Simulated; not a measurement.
# H4K2N2, r2SCAN: a self-consistent calculation at fixed positions

Program: an electronic-structure code (development build), plane waves with its own PAW datasets. The cell is a slab in vacuum. It was generated, and needn't be a real material.

## Input

Lengths are in Å, energies in eV and positions fractional. Keys for the starting density, mixing and convergence are left out.

```yaml
crystal:
  lattice:
    - [3.792786, 0.0, 0.0]
    - [-0.022698, -4.455589, 0.0]
    - [0.0, 0.0, 21.64237557]
  atoms:
    - { symbol: H, position: [0.031333, 0.197187, 0.60725199] }
    - { symbol: H, position: [0.519481, 0.682818, 0.39274801] }
    - { symbol: H, position: [0.945805, 0.702032, 0.39347176] }
    - { symbol: H, position: [0.463082, 0.162383, 0.60306941] }
    - { symbol: K, position: [0.251394, 0.202997, 0.45254668] }
    - { symbol: K, position: [0.752852, 0.68607, 0.55296679] }
    - { symbol: "N", position: [0.236613, 0.200651, 0.57750757] }
    - { symbol: "N", position: [0.746594, 0.680876, 0.42247911] }
kpoints:
  mp_grid: { grid: [5, 4, 1], shift: [0.5, 0.0, 0.0] }
magnetization:
  spin_polarized: false
scf:
  occupations: { method: cold, width: 0.0155 }
  lower_state_search: "off"
hamiltonian:
  pseudopotentials: { kind: paw }
  xc: r2scan
efield:
  axis: 3
  dipole_correction: true
basis:
  ecutwfc: 500
```

## Result

- Free energy: -3921.3195 eV per cell, -490.1649 eV per atom (its zero depends on the PAW datasets)
- Energy extrapolated to zero smearing: -3921.3195 eV per cell
- Valence electrons: 32
- k-points at the start of the run: 11
- Spin: not polarised

Electrons near each atom are the smooth valence density's integral over a sphere (radii in Å: H 0.66, K 1.40, N 1.02). The spheres may overlap, only waves up to 11 Å⁻¹ are summed, and the values aren't ionic charges.

| Atom | Electrons |
|---|---|
| H 1 | 0.99 |
| H 2 | 0.88 |
| H 3 | 1.04 |
| H 4 | 0.94 |
| K 5 | 7.86 |
| K 6 | 7.85 |
| N 7 | 5.21 |
| N 8 | 5.19 |

Long-wave Fourier components of the smooth valence density, as its integral over the cell times exp(-iG·r), in electrons:

| h k l | d, Å | Re | Im |
|---|---|---|---|
| 0 0 1 | 21.642 | -28.8 | 0.26 |
| 0 0 2 | 10.821 | 20.2 | -0.44 |
| 0 0 3 | 7.214 | -8.86 | 0.48 |
| 0 0 4 | 5.411 | -1.93 | -0.34 |
| 0 1 0 | 4.456 | -1.09 | -0.41 |
| 0 1 1 | 4.364 | 2.65 | 1.24 |
| 0 1 -1 | 4.364 | -0.70 | -0.34 |
| 0 0 5 | 4.329 | 9.74 | 0.05 |
| 0 1 2 | 4.120 | -2.76 | -1.62 |
| 0 1 -2 | 4.120 | 1.45 | 0.52 |
| 1 0 0 | 3.793 | 0.29 | 0.03 |
| 0 1 3 | 3.791 | 0.91 | 1.23 |
| 0 1 -3 | 3.791 | -0.47 | 0.09 |
| 1 0 1 | 3.736 | 0.50 | 0.35 |

This state isn't known to be the ground state.
